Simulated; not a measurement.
# HoRh, r2SCAN: a self-consistent calculation at fixed positions

Program: an electronic-structure code (development build), plane waves with its own PAW datasets. The cell is a known structure type with other elements put in, at an estimated volume. It was generated, and needn't be a real material.

## Input

Lengths are in Å, energies in eV and positions fractional. Keys for the starting density, mixing and convergence are left out.

```yaml
crystal:
  lattice:
    - [0.0, 2.52562, 2.52562]
    - [2.52562, 0.0, 2.52562]
    - [2.52562, 2.52562, 0.0]
  atoms:
    - { symbol: Ho, position: [0.0, 0.0, 0.0] }
    - { symbol: Rh, position: [0.5, 0.5, 0.5] }
kpoints:
  mp_grid: { grid: [6, 6, 6], shift: [0.0, 0.0, 0.0] }
magnetization:
  spin_polarized: false
scf:
  occupations: { method: fermi_dirac }
  lower_state_search: standard
hamiltonian:
  pseudopotentials: { kind: paw }
  xc: r2scan
basis:
  ecutwfc: 500
```

## Result

- Free energy: -17742.8716 eV per cell, -8871.4358 eV per atom (its zero depends on the PAW datasets)
- Energy extrapolated to zero smearing: -17742.7192 eV per cell
- Valence electrons: 38
- k-points at the start of the run: 112 (the crystal's symmetry wasn't imposed)
- Spin: not polarised

Electrons near each atom are the smooth valence density's integral over a sphere (radii in Å: Ho 1.40, Rh 1.40). The spheres may overlap, only waves up to 11 Å⁻¹ are summed, and the values aren't ionic charges.

| Atom | Electrons |
|---|---|
| Ho 1 | 19.68 |
| Rh 2 | 16.88 |

Long-wave Fourier components of the smooth valence density, as its integral over the cell times exp(-iG·r), in electrons:

| h k l | d, Å | Re | Im |
|---|---|---|---|
| 0 0 1 | 2.916 | 2.75 | 0.00 |
| 0 1 0 | 2.916 | 2.75 | 0.00 |
| 1 0 0 | 2.916 | 2.75 | 0.00 |
| 1 1 1 | 2.916 | 2.75 | 0.00 |
| 0 1 1 | 2.526 | 21.0 | 0.00 |
| 1 0 1 | 2.526 | 21.0 | 0.00 |
| 1 1 0 | 2.526 | 21.0 | 0.00 |
| 0 1 -1 | 1.786 | 13.5 | 0.00 |
| 1 0 -1 | 1.786 | 13.5 | 0.00 |
| 1 1 2 | 1.786 | 13.5 | 0.00 |
| 1 2 1 | 1.786 | 13.5 | 0.00 |
| 1 -1 0 | 1.786 | 13.5 | 0.00 |
| 2 1 1 | 1.786 | 13.5 | 0.00 |
| 0 1 2 | 1.523 | 2.22 | 0.00 |

This state isn't known to be the ground state.
